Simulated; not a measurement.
# ZnSe, r2SCAN: a self-consistent calculation at fixed positions

Program: an electronic-structure code (development build), plane waves with its own PAW datasets. The cell is a crystal's, with a point defect. It was generated, and needn't be a real material.

## Input

Lengths are in Å, energies in eV and positions fractional. Keys for the starting density, mixing and convergence are left out.

```yaml
crystal:
  lattice:
    - [-0.000104, 2.761965, 2.782843]
    - [2.775472, -0.003156, 2.785894]
    - [2.761073, 2.750618, 0.011243]
  atoms:
    - { symbol: Zn, position: [0.002031, 0.004107, 0.995579] }
    - { symbol: Se, position: [0.247553, 0.258537, 0.245659] }
kpoints:
  mp_grid: { grid: [6, 6, 6], shift: [0.5, 0.5, 0.5] }
magnetization:
  spin_polarized: false
scf:
  occupations: { method: fermi_dirac }
  lower_state_search: "off"
hamiltonian:
  pseudopotentials: { kind: paw }
  xc: r2scan
basis:
  ecutwfc: 500
```

## Result

- Free energy: -8805.4504 eV per cell, -4402.7252 eV per atom (its zero depends on the PAW datasets)
- Energy extrapolated to zero smearing: -8805.4504 eV per cell
- Valence electrons: 28
- k-points at the start of the run: 108
- Spin: not polarised

Electrons near each atom are the smooth valence density's integral over a sphere (radii in Å: Zn 1.40, Se 1.40). The spheres may overlap, only waves up to 11 Å⁻¹ are summed, and the values aren't ionic charges.

| Atom | Electrons |
|---|---|
| Zn 1 | 11.44 |
| Se 2 | 15.25 |

Long-wave Fourier components of the smooth valence density, as its integral over the cell times exp(-iG·r), in electrons:

| h k l | d, Å | Re | Im |
|---|---|---|---|
| 0 1 0 | 3.204 | 8.09 | -11.6 |
| 1 0 0 | 3.200 | 8.88 | -11.5 |
| 1 1 1 | 3.200 | 8.83 | 11.3 |
| 0 0 1 | 3.182 | 8.99 | -11.1 |
| 1 1 0 | 2.779 | -2.29 | 0.08 |
| 0 1 1 | 2.768 | -2.27 | 0.29 |
| 1 0 1 | 2.758 | -2.25 | -0.32 |
| 1 2 1 | 1.966 | 13.9 | -0.72 |
| 2 1 1 | 1.960 | 13.9 | -0.12 |
| 1 -1 0 | 1.959 | 13.9 | 0.60 |
| 1 0 -1 | 1.956 | 13.9 | -0.35 |
| 0 1 -1 | 1.954 | 13.8 | -0.95 |
| 1 1 2 | 1.949 | 13.8 | 0.23 |
| 2 2 1 | 1.677 | 5.13 | -6.64 |

This state isn't known to be the ground state.
